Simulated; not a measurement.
# Co2NdB2, PBEsol: a self-consistent calculation at fixed positions

Program: an electronic-structure code (development build), plane waves with its own PAW datasets. The cell matches entry 1510999 of the Crystallography Open Database, at 1.034 times its volume per atom.

## Input

Lengths are in Å, energies in eV and positions fractional. Keys for the starting density, mixing and convergence are left out.

```yaml
crystal:
  lattice:
    - [0.0, 3.632127, 0.0]
    - [3.632127, 0.0, 0.0]
    - [1.816064, 1.816064, -4.973952]
  atoms:
    - { symbol: Co, position: [0.75, 0.25, 0.5] }
    - { symbol: Co, position: [0.25, 0.75, 0.5] }
    - { symbol: Nd, position: [0.0, 0.0, 0.0] }
    - { symbol: B, position: [0.375, 0.375, 0.25] }
    - { symbol: B, position: [0.625, 0.625, 0.75] }
kpoints:
  mp_grid: { grid: [5, 5, 4], shift: [0.0, 0.0, 0.5] }
magnetization:
  spin_polarized: false
scf:
  occupations: { method: gaussian, width: 0.2538 }
  lower_state_search: "off"
hamiltonian:
  pseudopotentials: { kind: paw }
  xc: pbesol
basis:
  ecutwfc: 420
```

## Result

- Free energy: -17727.1915 eV per cell, -3545.4383 eV per atom (its zero depends on the PAW datasets)
- Energy extrapolated to zero smearing: -17726.9040 eV per cell
- Valence electrons: 54
- k-points at the start of the run: 30
- Spin: not polarised

Electrons near each atom are the smooth valence density's integral over a sphere (radii in Å: Co 1.39, Nd 1.40, B 1.15). The spheres may overlap, only waves up to 11 Å⁻¹ are summed, and the values aren't ionic charges.

| Atom | Electrons |
|---|---|
| Co 1 | 16.97 |
| Co 2 | 16.97 |
| Nd 3 | 11.66 |
| B 4 | 2.65 |
| B 5 | 2.65 |

Long-wave Fourier components of the smooth valence density, as its integral over the cell times exp(-iG·r), in electrons:

| h k l | d, Å | Re | Im |
|---|---|---|---|
| 0 0 1 | 4.974 | -20.0 | 0.00 |
| 0 1 1 | 3.412 | 5.30 | 0.00 |
| 1 0 1 | 3.412 | 5.30 | 0.00 |
| 0 1 0 | 3.412 | 5.30 | 0.00 |
| 1 0 0 | 3.412 | 5.30 | 0.00 |
| 1 1 1 | 2.568 | -15.8 | 0.00 |
| 1 -1 0 | 2.568 | -15.8 | 0.00 |
| 0 0 2 | 2.487 | 25.4 | 0.00 |
| 0 1 2 | 2.449 | 6.02 | 0.00 |
| 0 1 -1 | 2.449 | 6.02 | 0.00 |
| 1 0 2 | 2.449 | 6.02 | 0.00 |
| 1 0 -1 | 2.449 | 6.02 | 0.00 |
| 1 1 0 | 2.282 | 25.3 | 0.00 |
| 1 1 2 | 2.282 | 25.3 | 0.00 |

This state isn't known to be the ground state.
